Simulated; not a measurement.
# Cu2Ge2La2, HSE06: a self-consistent calculation at fixed positions

Program: an electronic-structure code (development build), plane waves with its own PAW datasets. The cell is a known structure type with other elements put in, at an estimated volume. It was generated, and needn't be a real material.

## Input

Lengths are in Å, energies in eV and positions fractional. Keys for the starting density, mixing and convergence are left out.

```yaml
crystal:
  lattice:
    - [4.311737, 0.0, 0.0]
    - [-2.155868, 3.734078, 0.0]
    - [0.0, 0.0, 7.934356]
  atoms:
    - { symbol: Cu, position: [0.3333, 0.6667, 0.25] }
    - { symbol: Cu, position: [0.6666, 0.3333, 0.75] }
    - { symbol: Ge, position: [0.3333, 0.6667, 0.75] }
    - { symbol: Ge, position: [0.6666, 0.3333, 0.25] }
    - { symbol: La, position: [0.0, 0.0, 0.0] }
    - { symbol: La, position: [0.0, 0.0, 0.5] }
kpoints:
  mp_grid: { grid: [3, 3, 2], shift: [0, 0, 0] }
magnetization:
  spin_polarized: false
scf:
  occupations: { method: fermi_dirac }
hamiltonian:
  pseudopotentials: { kind: paw }
  xc: hse06
basis:
  ecutwfc: 420
```

## Result

The hybrid ran on the mesh above. Its free energy and density were then corrected to a 5×5×3 mesh, by adding the change that a PBE run showed between the two meshes.

- Free energy: -34353.6029 eV per cell, -5725.6005 eV per atom (its zero depends on the PAW datasets)
- Valence electrons: 88
- k-points at the start of the run: 8
- Spin: not polarised

Electrons near each atom are the smooth valence density's integral over a sphere (radii in Å: Cu 1.40, Ge 1.40, La 1.40). The spheres may overlap, only waves up to 11 Å⁻¹ are summed, and the values aren't ionic charges.

| Atom | Electrons |
|---|---|
| Cu 1 | 18.68 |
| Cu 2 | 18.68 |
| Ge 3 | 13.16 |
| Ge 4 | 13.16 |
| La 5 | 8.27 |
| La 6 | 8.27 |

Long-wave Fourier components of the smooth valence density, as its integral over the cell times exp(-iG·r), in electrons:

| h k l | d, Å | Re | Im |
|---|---|---|---|
| 0 0 2 | 3.967 | -43.0 | 0.00 |
| 0 1 0 | 3.734 | -15.9 | 0.00 |
| 1 0 0 | 3.734 | -15.9 | -0.01 |
| 1 -1 0 | 3.734 | -15.9 | -0.01 |
| 0 1 1 | 3.379 | 8.57 | 0.00 |
| 0 1 -1 | 3.379 | -8.57 | 0.00 |
| 1 0 1 | 3.379 | -8.57 | 0.00 |
| 1 0 -1 | 3.379 | 8.57 | 0.00 |
| 1 -1 1 | 3.379 | 8.57 | 0.00 |
| 1 -1 -1 | 3.379 | -8.57 | 0.00 |
| 0 1 2 | 2.719 | 29.6 | 0.00 |
| 0 1 -2 | 2.719 | 29.6 | 0.00 |
| 1 -1 2 | 2.719 | 29.6 | 0.01 |
| 1 -1 -2 | 2.719 | 29.6 | 0.01 |

This state isn't known to be the ground state.
